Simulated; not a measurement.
# Mg2Cu4O6, PBE +U: a self-consistent calculation at fixed positions

Program: an electronic-structure code (development build), plane waves with its own PAW datasets. The cell matches entry 2002199 of the Crystallography Open Database, at 1.030 times its volume per atom.

## Input

Lengths are in Å, energies in eV and positions fractional. Keys for the starting density, mixing and convergence are left out.

```yaml
crystal:
  lattice:
    - [4.03904405, 0.0, 0.0]
    - [0.0, 9.44126546, 0.0]
    - [0.0, 0.0, 3.22113763]
  atoms:
    - { symbol: Mg, position: [0.25, 0.25, 0.369], spin: 0.0 }
    - { symbol: Mg, position: [0.75, 0.75, 0.631], spin: 0.0 }
    - { symbol: Cu, position: [0.75, 0.086, 0.82], spin: 1.0 }
    - { symbol: Cu, position: [0.75, 0.414, 0.82], spin: 1.0 }
    - { symbol: Cu, position: [0.25, 0.914, 0.18], spin: 1.0 }
    - { symbol: Cu, position: [0.25, 0.586, 0.18], spin: 1.0 }
    - { symbol: O, position: [0.75, 0.25, 0.453], spin: 0.0 }
    - { symbol: O, position: [0.25, 0.75, 0.547], spin: 0.0 }
    - { symbol: O, position: [0.25, 0.094, 0.869], spin: 0.0 }
    - { symbol: O, position: [0.25, 0.406, 0.869], spin: 0.0 }
    - { symbol: O, position: [0.75, 0.906, 0.131], spin: 0.0 }
    - { symbol: O, position: [0.75, 0.594, 0.131], spin: 0.0 }
kpoints:
  mp_grid: { grid: [5, 2, 6], shift: [0.5, 0.5, 0.0] }
magnetization:
  spin_polarized: true
scf:
  occupations: { method: fermi_dirac, width: 0.0916 }
hamiltonian:
  pseudopotentials: { kind: paw }
  xc: pbe
  hubbard:
    projectors: all-electron-ortho-atomic
    sites: [{ species: Cu, l: d, u_eff: 3.87 }]
basis:
  ecutwfc: 420
```

## Result

- Free energy: -33749.5777 eV per cell, -2812.4648 eV per atom (its zero depends on the PAW datasets)
- Energy extrapolated to zero smearing: -33749.5421 eV per cell
- Valence electrons: 132
- k-points at the start of the run: 12
- Spin: collinear
- Total spin moment of the cell: about 3.6 μB

Electrons near each atom are the smooth valence density's integral over a sphere (radii in Å: Mg 1.40, Cu 1.40, O 0.95). The spheres may overlap, only waves up to 11 Å⁻¹ are summed, and the values aren't ionic charges. The spin moments are the program's own, from other spheres that don't overlap.

| Atom | Electrons | Spin moment, μB |
|---|---|---|
| Mg 1 | 9.55 | 0.00 |
| Mg 2 | 9.55 | 0.00 |
| Cu 3 | 18.87 | 0.58 |
| Cu 4 | 18.87 | 0.58 |
| Cu 5 | 18.87 | 0.58 |
| Cu 6 | 18.87 | 0.58 |
| O 7 | 5.73 | 0.18 |
| O 8 | 5.73 | 0.18 |
| O 9 | 5.69 | 0.20 |
| O 10 | 5.69 | 0.20 |
| O 11 | 5.69 | 0.20 |
| O 12 | 5.69 | 0.20 |

Long-wave Fourier components of the smooth valence density, as its integral over the cell times exp(-iG·r), in electrons:

| h k l | d, Å | Re | Im |
|---|---|---|---|
| 0 2 0 | 4.721 | 12.1 | 0.00 |
| 1 1 0 | 3.713 | 15.7 | 0.00 |
| 1 -1 0 | 3.713 | -15.7 | 0.00 |
| 0 0 1 | 3.221 | 19.1 | 0.00 |
| 0 1 1 | 3.049 | 21.3 | 0.00 |
| 0 1 -1 | 3.049 | -21.3 | 0.00 |
| 0 2 1 | 2.661 | 32.1 | 0.00 |
| 0 2 -1 | 2.661 | 32.1 | 0.00 |
| 1 0 1 | 2.518 | -43.8 | 0.00 |
| 1 0 -1 | 2.518 | 43.8 | 0.00 |
| 1 3 0 | 2.482 | 42.6 | 0.00 |
| 1 -3 0 | 2.482 | -42.6 | 0.00 |
| 1 1 1 | 2.433 | 7.14 | 0.00 |
| 1 1 -1 | 2.433 | 7.14 | 0.00 |

This state isn't known to be the ground state.
